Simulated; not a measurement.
# Ti2Sb2, PBE: a self-consistent calculation at fixed positions

Program: an electronic-structure code (development build), plane waves with its own PAW datasets. The cell is disordered. It was generated, and needn't be a real material.

## Input

Lengths are in Å, energies in eV and positions fractional. Keys for the starting density, mixing and convergence are left out.

```yaml
crystal:
  lattice:
    - [4.906934, -1.151585, 1.319563]
    - [0.40852, 4.738782, -0.657511]
    - [0.427048, 0.211248, 4.182918]
  atoms:
    - { symbol: Ti, position: [0.495027, 0.434022, 0.097875] }
    - { symbol: Ti, position: [0.02594, 0.799455, 0.336716] }
    - { symbol: Sb, position: [0.072246, 0.323785, 0.763441] }
    - { symbol: Sb, position: [0.447625, 0.869162, 0.667898] }
kpoints:
  mp_grid: { grid: [4, 4, 5], shift: [0.0, 0.5, 0.0] }
magnetization:
  spin_polarized: false
scf:
  occupations: { method: gaussian, width: 0.28 }
  lower_state_search: "off"
hamiltonian:
  pseudopotentials: { kind: paw }
  xc: pbe
basis:
  ecutwfc: 420
```

## Result

- Free energy: -17968.5281 eV per cell, -4492.1320 eV per atom (its zero depends on the PAW datasets)
- Energy extrapolated to zero smearing: -17968.4333 eV per cell
- Valence electrons: 54
- k-points at the start of the run: 40
- Spin: not polarised

Electrons near each atom are the smooth valence density's integral over a sphere (radii in Å: Ti 1.40, Sb 1.40). The spheres may overlap, only waves up to 11 Å⁻¹ are summed, and the values aren't ionic charges.

| Atom | Electrons |
|---|---|
| Ti 1 | 10.62 |
| Ti 2 | 10.62 |
| Sb 3 | 13.17 |
| Sb 4 | 13.19 |

Long-wave Fourier components of the smooth valence density, as its integral over the cell times exp(-iG·r), in electrons:

| h k l | d, Å | Re | Im |
|---|---|---|---|
| 1 0 0 | 4.847 | -0.69 | -11.0 |
| 0 1 0 | 4.728 | -3.08 | 3.36 |
| 0 0 1 | 3.964 | -1.81 | 7.64 |
| 1 0 1 | 3.727 | 0.48 | 0.26 |
| 1 -1 0 | 3.684 | -0.23 | 3.88 |
| 1 -1 1 | 3.149 | -11.8 | -11.9 |
| 1 1 0 | 3.148 | -0.89 | -4.15 |
| 0 1 -1 | 3.070 | -16.7 | -13.3 |
| 0 1 1 | 3.006 | -3.41 | -6.56 |
| 1 1 1 | 2.746 | 22.7 | -13.0 |
| 1 0 -1 | 2.669 | -8.97 | 2.50 |
| 2 0 1 | 2.458 | -0.12 | -0.04 |
| 2 0 0 | 2.424 | 21.6 | -2.78 |
| 1 -1 -1 | 2.399 | 23.4 | 9.59 |

This state isn't known to be the ground state.
